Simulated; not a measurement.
# Eu4S4, LDA: a self-consistent calculation at fixed positions

Program: an electronic-structure code (development build), plane waves with its own PAW datasets. The cell is strained, with displaced atoms. It was generated, and needn't be a real material.

## Input

Lengths are in Å, energies in eV and positions fractional. Keys for the starting density, mixing and convergence are left out.

```yaml
crystal:
  lattice:
    - [-3.034881, 3.051908, 5.972593]
    - [3.066979, -2.975344, 5.950359]
    - [2.994263, 2.956959, 0.027165]
  atoms:
    - { symbol: Eu, position: [0.957758, 0.004322, 0.044093] }
    - { symbol: Eu, position: [0.024108, 0.472015, 0.457451] }
    - { symbol: Eu, position: [0.497197, 0.021404, 0.536235] }
    - { symbol: Eu, position: [0.515278, 0.479494, 0.991126] }
    - { symbol: S, position: [0.232984, 0.245015, 0.061373] }
    - { symbol: S, position: [0.24683, 0.726713, 0.50079] }
    - { symbol: S, position: [0.776725, 0.227689, 0.5952] }
    - { symbol: S, position: [0.785685, 0.711045, 0.059228] }
kpoints:
  mp_grid: { grid: [3, 3, 4], shift: [0.5, 0.5, 0.0] }
magnetization:
  spin_polarized: false
scf:
  occupations: { method: fermi_dirac }
  lower_state_search: "off"
hamiltonian:
  pseudopotentials: { kind: paw }
  xc: lda
total_charge: -1
basis:
  ecutwfc: 420
```

## Result

- Free energy: -37721.4262 eV per cell, -4715.1783 eV per atom (its zero depends on the PAW datasets)
- Energy extrapolated to zero smearing: -37719.7416 eV per cell
- Valence electrons: 93
- k-points at the start of the run: 19
- Spin: not polarised

Electrons near each atom are the smooth valence density's integral over a sphere (radii in Å: Eu 1.40, S 1.32). The spheres may overlap, only waves up to 11 Å⁻¹ are summed, and the values aren't ionic charges.

| Atom | Electrons |
|---|---|
| Eu 1 | 14.87 |
| Eu 2 | 14.93 |
| Eu 3 | 14.78 |
| Eu 4 | 14.79 |
| S 5 | 5.40 |
| S 6 | 5.27 |
| S 7 | 5.44 |
| S 8 | 5.34 |

Long-wave Fourier components of the smooth valence density, as its integral over the cell times exp(-iG·r), in electrons:

| h k l | d, Å | Re | Im |
|---|---|---|---|
| 1 0 0 | 6.980 | 2.11 | 2.66 |
| 0 1 0 | 6.944 | -0.94 | -7.11 |
| 1 1 0 | 5.961 | -0.33 | 5.12 |
| 1 -1 0 | 4.288 | -0.30 | 3.16 |
| 0 0 1 | 4.208 | 0.40 | -3.90 |
| 0 1 1 | 3.627 | 0.64 | 3.23 |
| 2 1 0 | 3.613 | -1.61 | 6.35 |
| 1 0 -1 | 3.608 | 1.66 | 15.5 |
| 1 0 1 | 3.599 | -1.67 | -2.74 |
| 1 2 0 | 3.598 | -0.27 | 5.51 |
| 0 1 -1 | 3.571 | -2.68 | -1.35 |
| 2 0 0 | 3.490 | 28.7 | 2.29 |
| 0 2 0 | 3.472 | 29.4 | -0.68 |
| 1 1 1 | 3.459 | 30.0 | 3.43 |

This state isn't known to be the ground state.
